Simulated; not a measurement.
# Tl2Se4In2, revPBE: a self-consistent calculation at fixed positions

Program: an electronic-structure code (development build), plane waves with its own PAW datasets. The cell is a known structure type with other elements put in, at an estimated volume. It was generated, and needn't be a real material.

## Input

Lengths are in Å, energies in eV and positions fractional. Keys for the starting density, mixing and convergence are left out.

```yaml
crystal:
  lattice:
    - [3.923484, 0.0, 0.0]
    - [-1.961742, 3.39784, 0.0]
    - [0.0, 0.0, 15.354106]
  atoms:
    - { symbol: Tl, position: [0.3333, 0.6667, 0.5] }
    - { symbol: Se, position: [0.0, 0.0, 0.333] }
    - { symbol: Se, position: [0.0, 0.0, 0.667] }
    - { symbol: Se, position: [0.3333, 0.6667, 0.167] }
    - { symbol: Se, position: [0.3334, 0.6667, 0.833] }
    - { symbol: Tl, position: [0.0, 0.0, 0.0] }
    - { symbol: In, position: [0.6667, 0.3333, 0.25] }
    - { symbol: In, position: [0.6666, 0.3333, 0.75] }
kpoints:
  mp_grid: { grid: [5, 5, 2], shift: [0.0, 0.0, 0.5] }
magnetization:
  spin_polarized: false
scf:
  occupations: { method: fermi_dirac, width: 0.0109 }
  lower_state_search: "off"
hamiltonian:
  pseudopotentials: { kind: paw }
  xc: revpbe
basis:
  ecutwfc: 420
```

## Result

- Free energy: -56012.7778 eV per cell, -7001.5972 eV per atom (its zero depends on the PAW datasets)
- Energy extrapolated to zero smearing: -56012.7778 eV per cell
- Valence electrons: 116
- k-points at the start of the run: 25
- Spin: not polarised

Electrons near each atom are the smooth valence density's integral over a sphere (radii in Å: Tl 1.40, Se 1.40, In 1.40). The spheres may overlap, only waves up to 11 Å⁻¹ are summed, and the values aren't ionic charges.

| Atom | Electrons |
|---|---|
| Tl 1 | 11.15 |
| Se 2 | 15.17 |
| Se 3 | 15.17 |
| Se 4 | 15.17 |
| Se 5 | 15.17 |
| Tl 6 | 11.15 |
| In 7 | 11.67 |
| In 8 | 11.67 |

Long-wave Fourier components of the smooth valence density, as the integral over the cell of the density times exp(-iG·r), in electrons:

| h k l | d, Å | Re | Im |
|---|---|---|---|
| 0 0 2 | 7.677 | -30.5 | 0.00 |
| 0 0 4 | 3.838 | 10.4 | 0.00 |
| 0 1 0 | 3.398 | 7.41 | 12.8 |
| 1 0 0 | 3.398 | 7.40 | -12.8 |
| 1 -1 0 | 3.398 | 7.40 | 12.8 |
| 0 1 1 | 3.318 | -5.98 | 3.45 |
| 0 1 -1 | 3.318 | -5.98 | 3.45 |
| 1 0 1 | 3.318 | -5.98 | -3.46 |
| 1 0 -1 | 3.318 | -5.98 | -3.44 |
| 1 -1 1 | 3.318 | -5.98 | 3.46 |
| 1 -1 -1 | 3.318 | -5.98 | 3.44 |
| 0 1 2 | 3.107 | 5.74 | 9.95 |
| 0 1 -2 | 3.107 | 5.74 | 9.95 |
| 1 0 2 | 3.107 | 5.74 | -9.95 |

This state isn't known to be the ground state.
